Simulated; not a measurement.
# Na2Bi2, r2SCAN: a self-consistent calculation at fixed positions

Program: an electronic-structure code (development build), plane waves with its own PAW datasets. The cell is a known structure type with other elements put in, at an estimated volume. It was generated, and needn't be a real material.

## Input

Lengths are in Å, energies in eV and positions fractional. Keys for the starting density, mixing and convergence are left out.

```yaml
crystal:
  lattice:
    - [4.505522, 0.0, 0.0]
    - [-2.252761, 3.901897, 0.0]
    - [0.0, 0.0, 6.412511]
  atoms:
    - { symbol: Na, position: [0.0, 0.0, 0.0] }
    - { symbol: Na, position: [0.0, 0.0, 0.5] }
    - { symbol: Bi, position: [0.33333, 0.66667, 0.25] }
    - { symbol: Bi, position: [0.66666, 0.33333, 0.75] }
kpoints:
  mp_grid: { grid: [5, 5, 3], shift: [0.0, 0.0, 0.0] }
magnetization:
  spin_polarized: false
scf:
  occupations: { method: methfessel_paxton, width: 0.0437 }
  lower_state_search: "off"
hamiltonian:
  pseudopotentials: { kind: paw }
  xc: r2scan
basis:
  ecutwfc: 500
```

## Result

- Free energy: -27798.6937 eV per cell, -6949.6734 eV per atom (its zero depends on the PAW datasets)
- Energy extrapolated to zero smearing: -27798.6927 eV per cell
- Valence electrons: 48
- k-points at the start of the run: 10
- Spin: not polarised

Electrons near each atom are the smooth valence density's integral over a sphere (radii in Å: Na 1.40, Bi 1.40). The spheres may overlap, only waves up to 11 Å⁻¹ are summed, and the values aren't ionic charges.

| Atom | Electrons |
|---|---|
| Na 1 | 8.43 |
| Na 2 | 8.43 |
| Bi 3 | 12.81 |
| Bi 4 | 12.81 |

Long-wave Fourier components of the smooth valence density, as the integral over the cell of the density times exp(-iG·r), in electrons:

| h k l | d, Å | Re | Im |
|---|---|---|---|
| 0 1 0 | 3.902 | 4.58 | 0.00 |
| 1 0 0 | 3.902 | 4.58 | 0.00 |
| 1 -1 0 | 3.902 | 4.58 | 0.00 |
| 0 1 1 | 3.333 | 15.1 | 0.00 |
| 0 1 -1 | 3.333 | -15.1 | 0.00 |
| 1 0 1 | 3.333 | -15.1 | 0.00 |
| 1 0 -1 | 3.333 | 15.1 | 0.00 |
| 1 -1 1 | 3.333 | 15.1 | 0.00 |
| 1 -1 -1 | 3.333 | -15.1 | 0.00 |
| 0 0 2 | 3.206 | -3.34 | 0.00 |
| 0 1 2 | 2.477 | 18.4 | 0.00 |
| 0 1 -2 | 2.477 | 18.4 | 0.00 |
| 1 0 2 | 2.477 | 18.4 | 0.00 |
| 1 0 -2 | 2.477 | 18.4 | 0.00 |

This state isn't known to be the ground state.
